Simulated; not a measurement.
# Mg6Ir2, a composed functional: a self-consistent calculation at fixed positions

Program: an electronic-structure code (development build), plane waves with its own PAW datasets. The cell is strained, with displaced atoms. It was generated, and needn't be a real material.

## Input

Lengths are in Å, energies in eV and positions fractional. Keys for the starting density, mixing and convergence are left out.

```yaml
crystal:
  lattice:
    - [4.592823, 0.018205, -0.01025]
    - [-2.280646, 3.969335, -0.004974]
    - [-0.018543, -0.021096, 8.390898]
  atoms:
    - { symbol: Mg, position: [0.309404, 0.648357, 0.589531] }
    - { symbol: Mg, position: [0.659435, 0.319322, 0.089012] }
    - { symbol: Mg, position: [0.332144, 0.654563, 0.909044] }
    - { symbol: Mg, position: [0.645603, 0.314208, 0.42641] }
    - { symbol: Mg, position: [0.018889, 0.008869, 0.248744] }
    - { symbol: Mg, position: [0.009465, 0.006779, 0.751471] }
    - { symbol: Ir, position: [0.318403, 0.644722, 0.260159] }
    - { symbol: Ir, position: [0.660857, 0.330841, 0.750743] }
kpoints:
  mp_grid: { grid: [5, 5, 2], shift: [0.0, 0.5, 0.5] }
magnetization:
  spin_polarized: false
scf:
  occupations: { method: fermi_dirac, width: 0.0973 }
  lower_state_search: "off"
hamiltonian:
  pseudopotentials: { kind: paw }
  xc: { exchange: { b88: 0.44, pbe: 0.56 }, correlation: pbe }
basis:
  ecutwfc: 420
```

## Result

- Free energy: -35456.4237 eV per cell, -4432.0530 eV per atom (its zero depends on the PAW datasets)
- Energy extrapolated to zero smearing: -35456.3789 eV per cell
- Valence electrons: 94
- k-points at the start of the run: 25
- Spin: not polarised

Electrons near each atom are the smooth valence density's integral over a sphere (radii in Å: Mg 1.40, Ir 1.40). The spheres may overlap, only waves up to 11 Å⁻¹ are summed, and the values aren't ionic charges.

| Atom | Electrons |
|---|---|
| Mg 1 | 9.06 |
| Mg 2 | 8.99 |
| Mg 3 | 9.01 |
| Mg 4 | 9.03 |
| Mg 5 | 9.20 |
| Mg 6 | 9.19 |
| Ir 7 | 15.95 |
| Ir 8 | 15.98 |

Long-wave Fourier components of the smooth valence density, as its integral over the cell times exp(-iG·r), in electrons:

| h k l | d, Å | Re | Im |
|---|---|---|---|
| 0 0 1 | 8.391 | -1.28 | 0.95 |
| 0 0 2 | 4.195 | -26.8 | 1.04 |
| 1 0 0 | 3.991 | -12.0 | -3.55 |
| 0 1 0 | 3.978 | -13.7 | -3.43 |
| 1 -1 0 | 3.964 | -11.8 | -0.26 |
| 1 0 -1 | 3.613 | 7.79 | 1.78 |
| 0 1 -1 | 3.602 | -5.05 | 0.11 |
| 1 0 1 | 3.595 | -7.16 | 0.59 |
| 0 1 1 | 3.588 | 6.50 | -0.33 |
| 1 -1 -1 | 3.586 | -5.71 | 0.45 |
| 1 -1 1 | 3.582 | 7.56 | -0.29 |
| 1 0 -2 | 2.901 | -13.2 | 3.77 |
| 0 1 -2 | 2.894 | -8.17 | -0.11 |
| 1 -1 -2 | 2.883 | -9.71 | -1.18 |

This state isn't known to be the ground state.
